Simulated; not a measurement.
# CoTaBa2O6, r2SCAN: a self-consistent calculation at fixed positions

Program: an electronic-structure code (development build), plane waves with its own PAW datasets. The cell is a known structure type with other elements put in, at an estimated volume. It was generated, and needn't be a real material.

## Input

Lengths are in Å, energies in eV and positions fractional. Keys for the starting density, mixing and convergence are left out.

```yaml
crystal:
  lattice:
    - [0.0, 3.93658804, 3.93658804]
    - [3.93658804, 0.0, 3.93658804]
    - [3.93658804, 3.93658804, 0.0]
  atoms:
    - { symbol: Co, position: [0.0, 0.0, 0.0], spin: 3.0 }
    - { symbol: Ta, position: [0.5, 0.5, 0.5] }
    - { symbol: Ba, position: [0.25, 0.25, 0.25] }
    - { symbol: Ba, position: [0.75, 0.75, 0.75] }
    - { symbol: O, position: [0.752756953, 0.247243047, 0.247243047] }
    - { symbol: O, position: [0.247243047, 0.752756953, 0.752756953] }
    - { symbol: O, position: [0.247243047, 0.752756953, 0.247243047] }
    - { symbol: O, position: [0.752756953, 0.247243047, 0.752756953] }
    - { symbol: O, position: [0.247243047, 0.247243047, 0.752756953] }
    - { symbol: O, position: [0.752756953, 0.752756953, 0.247243047] }
kpoints:
  mp_grid: { grid: [4, 4, 4], shift: [0.0, 0.0, 0.0] }
magnetization:
  spin_polarized: true
scf:
  occupations: { method: fermi_dirac, width: 0.0303 }
hamiltonian:
  pseudopotentials: { kind: paw }
  xc: r2scan
basis:
  ecutwfc: 500
```

## Result

- Free energy: -30428.2574 eV per cell, -3042.8257 eV per atom (its zero depends on the PAW datasets)
- Energy extrapolated to zero smearing: -30428.2574 eV per cell
- Valence electrons: 86
- k-points at the start of the run: 36 (the crystal's symmetry wasn't imposed)
- Spin: collinear, with every site's spin moment under 0.01 μB

Electrons near each atom are the smooth valence density's integral over a sphere (radii in Å: Co 1.39, Ta 1.40, Ba 1.40, O 0.95). The spheres may overlap, only waves up to 11 Å⁻¹ are summed, and the values aren't ionic charges.

| Atom | Electrons |
|---|---|
| Co 1 | 17.43 |
| Ta 2 | 11.91 |
| Ba 3 | 7.47 |
| Ba 4 | 7.47 |
| O 5 | 5.79 |
| O 6 | 5.79 |
| O 7 | 5.79 |
| O 8 | 5.79 |
| O 9 | 5.79 |
| O 10 | 5.79 |

Long-wave Fourier components of the smooth valence density, as its integral over the cell times exp(-iG·r), in electrons:

| h k l | d, Å | Re | Im |
|---|---|---|---|
| 0 1 0 | 4.546 | 5.91 | 0.00 |
| 1 0 0 | 4.546 | 5.91 | 0.00 |
| 1 1 1 | 4.546 | 5.91 | 0.00 |
| 0 0 1 | 4.546 | 5.91 | 0.00 |
| 1 1 0 | 3.937 | 22.1 | 0.00 |
| 0 1 1 | 3.937 | 22.1 | 0.00 |
| 1 0 1 | 3.937 | 22.1 | 0.00 |
| 1 2 1 | 2.784 | 15.1 | 0.00 |
| 1 -1 0 | 2.784 | 15.1 | 0.00 |
| 2 1 1 | 2.784 | 15.1 | 0.00 |
| 0 1 -1 | 2.784 | 15.1 | 0.00 |
| 1 0 -1 | 2.784 | 15.1 | 0.00 |
| 1 1 2 | 2.784 | 15.1 | 0.00 |
| 0 2 1 | 2.374 | 6.02 | 0.00 |

This state isn't known to be the ground state.
